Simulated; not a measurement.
# Cu4Ge2O8, LDA +U: a self-consistent calculation at fixed positions

Program: an electronic-structure code (development build), plane waves with its own PAW datasets. The cell is a slab in vacuum. It was generated, and needn't be a real material.

## Input

Lengths are in Å, energies in eV and positions fractional. Keys for the starting density, mixing and convergence are left out.

```yaml
crystal:
  lattice:
    - [5.753832, 0.0, 0.0]
    - [3.003648, -5.84334, 0.0]
    - [0.0, 0.0, 12.994042]
  atoms:
    - { symbol: Cu, position: [0.715115, 0.101357, 0.204672], spin: 1.0 }
    - { symbol: Cu, position: [0.209484, 0.616181, 0.213818], spin: 1.0 }
    - { symbol: Cu, position: [0.194108, 0.107788, 0.211229], spin: 1.0 }
    - { symbol: Cu, position: [0.347332, 0.34541, 0.021496], spin: 1.0 }
    - { symbol: Ge, position: [0.752777, 0.523264, 0.346532] }
    - { symbol: Ge, position: [0.693804, 0.648709, 0.057757] }
    - { symbol: O, position: [0.513022, 0.494877, 0.111386] }
    - { symbol: O, position: [0.030466, 0.999472, 0.109563] }
    - { symbol: O, position: [0.027092, 0.503123, 0.109211] }
    - { symbol: O, position: [0.881384, 0.266043, 0.291656] }
    - { symbol: O, position: [0.920483, 0.715055, 0.306888] }
    - { symbol: O, position: [0.547212, 0.954731, 0.127521] }
    - { symbol: O, position: [0.401825, 0.690971, 0.304511] }
    - { symbol: O, position: [0.399455, 0.225916, 0.305219] }
kpoints:
  mp_grid: { grid: [4, 3, 1], shift: [0.0, 0.5, 0.0] }
magnetization:
  spin_polarized: true
scf:
  occupations: { method: fermi_dirac }
  lower_state_search: "off"
hamiltonian:
  pseudopotentials: { kind: paw }
  xc: lda
  hubbard:
    projectors: all-electron-ortho-atomic
    sites: [{ species: Cu, l: d, u_eff: 5.72 }]
basis:
  ecutwfc: 420
```

## Result

- Free energy: -39073.6814 eV per cell, -2790.9772 eV per atom (its zero depends on the PAW datasets)
- Energy extrapolated to zero smearing: -39073.5607 eV per cell
- Valence electrons: 152
- k-points at the start of the run: 7
- Spin: collinear
- Total spin moment of the cell: about 2.5 μB

Electrons near each atom are the smooth valence density's integral over a sphere (radii in Å: Cu 1.40, Ge 1.40, O 0.95). The spheres may overlap, only waves up to 11 Å⁻¹ are summed, and the values aren't ionic charges. The spin moments are the program's own, from other spheres that don't overlap.

| Atom | Electrons | Spin moment, μB |
|---|---|---|
| Cu 1 | 18.67 | 0.39 |
| Cu 2 | 18.99 | 0.41 |
| Cu 3 | 18.77 | 0.39 |
| Cu 4 | 18.33 | 0.01 |
| Ge 5 | 13.79 | 0.00 |
| Ge 6 | 13.29 | -0.02 |
| O 7 | 5.56 | 0.01 |
| O 8 | 5.38 | 0.36 |
| O 9 | 5.59 | 0.01 |
| O 10 | 5.73 | 0.03 |
| O 11 | 5.46 | 0.16 |
| O 12 | 5.50 | 0.01 |
| O 13 | 5.53 | 0.13 |
| O 14 | 5.31 | 0.59 |

Long-wave Fourier components of the smooth valence density, as the integral over the cell of the density times exp(-iG·r), in electrons:

| h k l | d, Å | Re | Im |
|---|---|---|---|
| 0 0 1 | 12.994 | 47.5 | -111 |
| 0 0 2 | 6.497 | -39.2 | -35.6 |
| 0 1 0 | 5.843 | -17.6 | -11.3 |
| 0 1 1 | 5.329 | -10.6 | -6.03 |
| 0 1 -1 | 5.329 | 0.61 | -10.5 |
| 1 1 0 | 5.206 | -4.70 | 9.54 |
| 1 0 0 | 5.117 | -7.12 | -7.04 |
| 1 1 1 | 4.833 | -4.37 | 11.8 |
| 1 1 -1 | 4.833 | -11.3 | 20.3 |
| 1 0 1 | 4.761 | -15.0 | -15.9 |
| 1 0 -1 | 4.761 | -7.58 | -9.39 |
| 0 1 2 | 4.345 | -23.9 | -11.3 |
| 0 1 -2 | 4.345 | -16.6 | 14.0 |
| 0 0 3 | 4.331 | 3.65 | 10.4 |

This state isn't known to be the ground state.
